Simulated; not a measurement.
# Al10Li10Si10, PBE: a self-consistent calculation at fixed positions

Program: an electronic-structure code (development build), plane waves with its own PAW datasets. The cell is a slab in vacuum. It was generated, and needn't be a real material.

## Input

Lengths are in Å, energies in eV and positions fractional. Keys for the starting density, mixing and convergence are left out.

```yaml
crystal:
  lattice:
    - [4.291402, 0.0, 0.0]
    - [-2.133086, 3.764236, 0.0]
    - [0.0, 0.0, 41.677588]
  atoms:
    - { symbol: Al, position: [0.080043, 0.909914, 0.021355] }
    - { symbol: Al, position: [0.397686, 0.612409, 0.103557] }
    - { symbol: Al, position: [0.694244, 0.283574, 0.186978] }
    - { symbol: Al, position: [0.982899, 0.940563, 0.267277] }
    - { symbol: Al, position: [0.291776, 0.628439, 0.352156] }
    - { symbol: Al, position: [0.62547, 0.328361, 0.434642] }
    - { symbol: Al, position: [0.917353, 0.997962, 0.51741] }
    - { symbol: Al, position: [0.235266, 0.665103, 0.59923] }
    - { symbol: Al, position: [0.521736, 0.332964, 0.683308] }
    - { symbol: Al, position: [0.8141, 0.009969, 0.765278] }
    - { symbol: Li, position: [0.705408, 0.229192, 0.061674] }
    - { symbol: Li, position: [0.029354, 0.930313, 0.146015] }
    - { symbol: Li, position: [0.333903, 0.622745, 0.227626] }
    - { symbol: Li, position: [0.639702, 0.287186, 0.311773] }
    - { symbol: Li, position: [0.963207, 0.975582, 0.392584] }
    - { symbol: Li, position: [0.266183, 0.653156, 0.475855] }
    - { symbol: Li, position: [0.562642, 0.33191, 0.559434] }
    - { symbol: Li, position: [0.871717, 0.006645, 0.640662] }
    - { symbol: Li, position: [0.184344, 0.691174, 0.724312] }
    - { symbol: Li, position: [0.474763, 0.356409, 0.806761] }
    - { symbol: Si, position: [0.407926, 0.59985, 0.040115] }
    - { symbol: Si, position: [0.719978, 0.284699, 0.124306] }
    - { symbol: Si, position: [0.992091, 0.934859, 0.206993] }
    - { symbol: Si, position: [0.309255, 0.623597, 0.290336] }
    - { symbol: Si, position: [0.627024, 0.301122, 0.373129] }
    - { symbol: Si, position: [0.94004, 0.973726, 0.454686] }
    - { symbol: Si, position: [0.223343, 0.65286, 0.536689] }
    - { symbol: Si, position: [0.546669, 0.329741, 0.620697] }
    - { symbol: Si, position: [0.858542, 0.010599, 0.702775] }
    - { symbol: Si, position: [0.145312, 0.685716, 0.785003] }
kpoints:
  mp_grid: { grid: [5, 5, 1], shift: [0.5, 0.0, 0.0] }
magnetization:
  spin_polarized: false
scf:
  occupations: { method: fermi_dirac }
  lower_state_search: "off"
hamiltonian:
  pseudopotentials: { kind: paw }
  xc: pbe
basis:
  ecutwfc: 420
```

## Result

- Free energy: -13784.0364 eV per cell, -459.4679 eV per atom (its zero depends on the PAW datasets)
- Energy extrapolated to zero smearing: -13783.9521 eV per cell
- Valence electrons: 100
- k-points at the start of the run: 13
- Spin: not polarised

Electrons near each atom are the smooth valence density's integral over a sphere (radii in Å: Al 1.40, Li 1.40, Si 1.40). The spheres may overlap, only waves up to 11 Å⁻¹ are summed, and the values aren't ionic charges.

| Atom | Electrons |
|---|---|
| Al 1 | 1.88 |
| Al 2 | 1.96 |
| Al 3 | 1.99 |
| Al 4 | 1.99 |
| Al 5 | 1.99 |
| Al 6 | 2.00 |
| Al 7 | 2.00 |
| Al 8 | 1.98 |
| Al 9 | 1.99 |
| Al 10 | 1.98 |
| Li 11 | 2.81 |
| Li 12 | 2.81 |
| Li 13 | 2.82 |
| Li 14 | 2.79 |
| Li 15 | 2.82 |
| Li 16 | 2.82 |
| Li 17 | 2.80 |
| Li 18 | 2.81 |
| Li 19 | 2.85 |
| Li 20 | 2.58 |
| Si 21 | 3.28 |
| Si 22 | 3.32 |
| Si 23 | 3.38 |
| Si 24 | 3.32 |
| Si 25 | 3.36 |
| Si 26 | 3.34 |
| Si 27 | 3.35 |
| Si 28 | 3.33 |
| Si 29 | 3.33 |
| Si 30 | 3.25 |

Long-wave Fourier components of the smooth valence density, as its integral over the cell times exp(-iG·r), in electrons:

| h k l | d, Å | Re | Im |
|---|---|---|---|
| 0 0 1 | 41.678 | -17.1 | -10.2 |
| 0 0 2 | 20.839 | -7.96 | -14.9 |
| 0 0 3 | 13.893 | 0.70 | -12.9 |
| 0 0 4 | 10.419 | 4.62 | -6.40 |
| 0 0 5 | 8.335 | 3.38 | -1.24 |
| 0 0 6 | 6.946 | -0.78 | -0.40 |
| 0 0 7 | 5.954 | -3.25 | -2.38 |
| 0 0 8 | 5.210 | -2.16 | -4.54 |
| 0 0 9 | 4.631 | -0.05 | -5.63 |
| 0 0 10 | 4.168 | 1.80 | -4.47 |
| 0 0 11 | 3.789 | 1.51 | -1.88 |
| 0 1 0 | 3.764 | -0.38 | 0.51 |
| 0 1 1 | 3.749 | -0.74 | -0.52 |
| 0 1 -1 | 3.749 | -0.16 | 0.26 |

This state isn't known to be the ground state.
